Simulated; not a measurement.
# O4Ag2Fe2, a composed functional +U: a self-consistent calculation at fixed positions

Program: an electronic-structure code (development build), plane waves with its own PAW datasets. The cell is a known structure type with other elements put in, at an estimated volume. It was generated, and needn't be a real material.

## Input

Lengths are in Å, energies in eV and positions fractional. Keys for the starting density, mixing and convergence are left out.

```yaml
crystal:
  lattice:
    - [2.9075367, 0.0, 0.0]
    - [-1.45376885, 2.51800419, 0.0]
    - [0.0, 0.0, 11.86692556]
  atoms:
    - { symbol: O, position: [0.3333, 0.6667, 0.0804] }
    - { symbol: O, position: [0.6666, 0.3333, 0.5804] }
    - { symbol: O, position: [0.3333, 0.6667, 0.4196] }
    - { symbol: O, position: [0.6667, 0.3334, 0.9196] }
    - { symbol: Ag, position: [0.3333, 0.6667, 0.25] }
    - { symbol: Ag, position: [0.6666, 0.3333, 0.75] }
    - { symbol: Fe, position: [0.0, 0.0, 0.0] }
    - { symbol: Fe, position: [0.0, 0.0, 0.5] }
kpoints:
  mp_grid: { grid: [7, 7, 2], shift: [0.0, 0.0, 0.5] }
magnetization:
  spin_polarized: false
scf:
  occupations: { method: fermi_dirac }
  lower_state_search: "off"
hamiltonian:
  pseudopotentials: { kind: paw }
  xc: { exchange: r2scan, correlation: pbe }
  hubbard:
    projectors: all-electron-ortho-atomic
    sites: [{ species: Fe, l: d, u: 3.58, j: 0.78 }]
basis:
  ecutwfc: 500
```

## Result

- Free energy: -26445.2928 eV per cell, -3305.6616 eV per atom (its zero depends on the PAW datasets)
- Energy extrapolated to zero smearing: -26445.1641 eV per cell
- Valence electrons: 94
- k-points at the start of the run: 49
- Spin: not polarised

Electrons near each atom are the smooth valence density's integral over a sphere (radii in Å: O 0.95, Ag 1.40, Fe 1.40). The spheres may overlap, only waves up to 11 Å⁻¹ are summed, and the values aren't ionic charges.

| Atom | Electrons |
|---|---|
| O 1 | 5.81 |
| O 2 | 5.81 |
| O 3 | 5.81 |
| O 4 | 5.81 |
| Ag 5 | 18.29 |
| Ag 6 | 18.29 |
| Fe 7 | 16.81 |
| Fe 8 | 16.81 |

Eigenvalues of the Hubbard occupation matrices (for one spin):

- Fe 7 3d: 0.25 0.25 0.88 0.88 0.92
- Fe 8 3d: 0.25 0.25 0.88 0.88 0.92

Long-wave Fourier components of the smooth valence density, as its integral over the cell times exp(-iG·r), in electrons:

| h k l | d, Å | Re | Im |
|---|---|---|---|
| 0 0 2 | 5.934 | 7.02 | 0.00 |
| 0 0 4 | 2.967 | 39.9 | 0.00 |
| 0 1 0 | 2.518 | 1.67 | 0.00 |
| 1 -1 0 | 2.518 | 1.67 | -0.01 |
| 1 0 0 | 2.518 | 1.67 | 0.00 |
| 0 1 1 | 2.463 | 24.9 | 0.00 |
| 0 1 -1 | 2.463 | -24.9 | 0.00 |
| 1 -1 1 | 2.463 | 24.9 | 0.01 |
| 1 -1 -1 | 2.463 | -24.9 | -0.01 |
| 1 0 1 | 2.463 | -24.9 | -0.01 |
| 1 0 -1 | 2.463 | 24.9 | 0.01 |
| 0 1 2 | 2.318 | 25.3 | 0.00 |
| 0 1 -2 | 2.318 | 25.3 | 0.00 |
| 1 -1 2 | 2.318 | 25.3 | 0.00 |

This state isn't known to be the ground state.
